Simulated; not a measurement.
# Li5O6P, a composed functional: a self-consistent calculation at fixed positions

Program: an electronic-structure code (development build), plane waves with its own PAW datasets. The cell is a known structure type with other elements put in, at an estimated volume. It was generated, and needn't be a real material.

## Input

Lengths are in Å, energies in eV and positions fractional. Keys for the starting density, mixing and convergence are left out.

```yaml
crystal:
  lattice:
    - [2.59389, 4.469021, 0.0]
    - [2.59389, -4.469021, 0.0]
    - [1.781057, 0.0, -4.830371]
  atoms:
    - { symbol: Li, position: [0.6686, 0.3314, 0.0] }
    - { symbol: Li, position: [0.3314, 0.6686, 0.0] }
    - { symbol: Li, position: [0.8238, 0.1762, 0.5] }
    - { symbol: Li, position: [0.1762, 0.8238, 0.5] }
    - { symbol: O, position: [0.6184, 0.9228, 0.2361] }
    - { symbol: O, position: [0.0772, 0.3816, 0.7639] }
    - { symbol: O, position: [0.3816, 0.0772, 0.7639] }
    - { symbol: O, position: [0.9228, 0.6184, 0.2361] }
    - { symbol: O, position: [0.7756, 0.7756, 0.7723] }
    - { symbol: O, position: [0.2244, 0.2244, 0.2277] }
    - { symbol: Li, position: [0.5, 0.5, 0.5] }
    - { symbol: P, position: [0.0, 0.0, 0.0] }
kpoints:
  mp_grid: { grid: [4, 4, 4], shift: [0.5, 0.5, 0.5] }
magnetization:
  spin_polarized: false
scf:
  occupations: { method: fermi_dirac }
  lower_state_search: "off"
hamiltonian:
  pseudopotentials: { kind: paw }
  xc: { exchange: r2scan, correlation: pbe }
basis:
  ecutwfc: 500
```

## Result

- Free energy: -5200.6160 eV per cell, -433.3847 eV per atom (its zero depends on the PAW datasets)
- Energy extrapolated to zero smearing: -5200.4520 eV per cell
- Valence electrons: 56
- k-points at the start of the run: 20
- Spin: not polarised

Electrons near each atom are the smooth valence density's integral over a sphere (radii in Å: Li 1.40, O 0.95, P 1.39). The spheres may overlap, only waves up to 11 Å⁻¹ are summed, and the values aren't ionic charges.

| Atom | Electrons |
|---|---|
| Li 1 | 3.25 |
| Li 2 | 3.25 |
| Li 3 | 3.11 |
| Li 4 | 3.11 |
| O 5 | 5.61 |
| O 6 | 5.61 |
| O 7 | 5.61 |
| O 8 | 5.61 |
| O 9 | 5.59 |
| O 10 | 5.59 |
| Li 11 | 3.18 |
| P 12 | 5.44 |

Long-wave Fourier components of the smooth valence density, as its integral over the cell times exp(-iG·r), in electrons:

| h k l | d, Å | Re | Im |
|---|---|---|---|
| 0 0 1 | 4.830 | 4.14 | 0.00 |
| 1 -1 0 | 4.469 | 3.47 | 0.00 |
| 0 1 0 | 4.275 | 3.48 | 0.00 |
| 1 0 0 | 4.275 | 3.48 | 0.00 |
| 0 1 1 | 3.830 | 2.43 | 0.00 |
| 1 0 1 | 3.830 | 2.43 | 0.00 |
| 1 -1 1 | 3.280 | 0.77 | 0.00 |
| 1 -1 -1 | 3.280 | 0.77 | 0.00 |
| 0 1 -1 | 2.806 | -1.55 | 0.00 |
| 1 0 -1 | 2.806 | -1.55 | 0.00 |
| 1 1 1 | 2.558 | -1.61 | 0.00 |
| 1 -2 0 | 2.541 | -1.46 | 0.00 |
| 2 -1 0 | 2.541 | -1.46 | 0.00 |
| 0 1 2 | 2.445 | -3.94 | 0.00 |

This state isn't known to be the ground state.
